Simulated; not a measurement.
# Co4Rh4As4, PBE: a self-consistent calculation at fixed positions

Program: an electronic-structure code (development build), plane waves with its own PAW datasets. The cell is disordered. It was generated, and needn't be a real material.

## Input

Lengths are in Å, energies in eV and positions fractional. Keys for the starting density, mixing and convergence are left out.

```yaml
crystal:
  lattice:
    - [5.606913, -0.589635, -0.152271]
    - [-1.20166, 5.838643, 0.645676]
    - [0.973147, 0.206545, 5.450397]
  atoms:
    - { symbol: Co, position: [0.928065, 0.842751, 0.502929] }
    - { symbol: Co, position: [0.735694, 0.106936, 0.322756] }
    - { symbol: Co, position: [0.32542, 0.155518, 0.36916] }
    - { symbol: Co, position: [0.235437, 0.49831, 0.188234] }
    - { symbol: Rh, position: [0.011509, 0.683505, 0.910298] }
    - { symbol: Rh, position: [0.902868, 0.419383, 0.572513] }
    - { symbol: Rh, position: [0.863281, 0.054767, 0.889446] }
    - { symbol: Rh, position: [0.48594, 0.81568, 0.701611] }
    - { symbol: As, position: [0.302978, 0.388476, 0.686949] }
    - { symbol: As, position: [0.284684, 0.060851, 0.967003] }
    - { symbol: As, position: [0.638263, 0.344296, 0.007408] }
    - { symbol: As, position: [0.623494, 0.562038, 0.333477] }
kpoints:
  mp_grid: { grid: [4, 3, 4], shift: [0.5, 0.5, 0.5] }
magnetization:
  spin_polarized: false
scf:
  occupations: { method: fermi_dirac }
  lower_state_search: "off"
hamiltonian:
  pseudopotentials: { kind: paw }
  xc: pbe
basis:
  ecutwfc: 420
```

## Result

- Free energy: -65534.0616 eV per cell, -5461.1718 eV per atom (its zero depends on the PAW datasets)
- Energy extrapolated to zero smearing: -65533.7763 eV per cell
- Valence electrons: 196
- k-points at the start of the run: 24
- Spin: not polarised

Electrons near each atom are the smooth valence density's integral over a sphere (radii in Å: Co 1.39, Rh 1.40, As 1.40). The spheres may overlap, only waves up to 11 Å⁻¹ are summed, and the values aren't ionic charges.

| Atom | Electrons |
|---|---|
| Co 1 | 16.80 |
| Co 2 | 16.81 |
| Co 3 | 16.99 |
| Co 4 | 16.60 |
| Rh 5 | 16.56 |
| Rh 6 | 16.55 |
| Rh 7 | 16.46 |
| Rh 8 | 16.36 |
| As 9 | 14.55 |
| As 10 | 14.64 |
| As 11 | 14.82 |
| As 12 | 14.54 |

Long-wave Fourier components of the smooth valence density, as its integral over the cell times exp(-iG·r), in electrons:

| h k l | d, Å | Re | Im |
|---|---|---|---|
| 0 1 0 | 5.639 | -2.55 | -14.0 |
| 0 0 1 | 5.412 | -6.56 | 1.34 |
| 1 0 0 | 5.279 | 3.61 | 4.13 |
| 1 -1 0 | 4.687 | 7.23 | -6.08 |
| 0 1 1 | 4.260 | -14.9 | 1.74 |
| 1 0 1 | 4.190 | 2.48 | 2.39 |
| 0 1 -1 | 3.625 | 19.6 | -10.2 |
| 1 -1 1 | 3.602 | -16.8 | -13.9 |
| 1 -1 -1 | 3.487 | -6.00 | -2.08 |
| 1 0 -1 | 3.469 | -2.23 | -22.5 |
| 1 1 0 | 3.349 | -3.20 | 23.5 |
| 1 1 1 | 3.166 | 27.4 | 1.70 |
| 1 -2 0 | 2.910 | 6.27 | -5.10 |
| 0 2 0 | 2.819 | 16.7 | -4.72 |

This state isn't known to be the ground state.
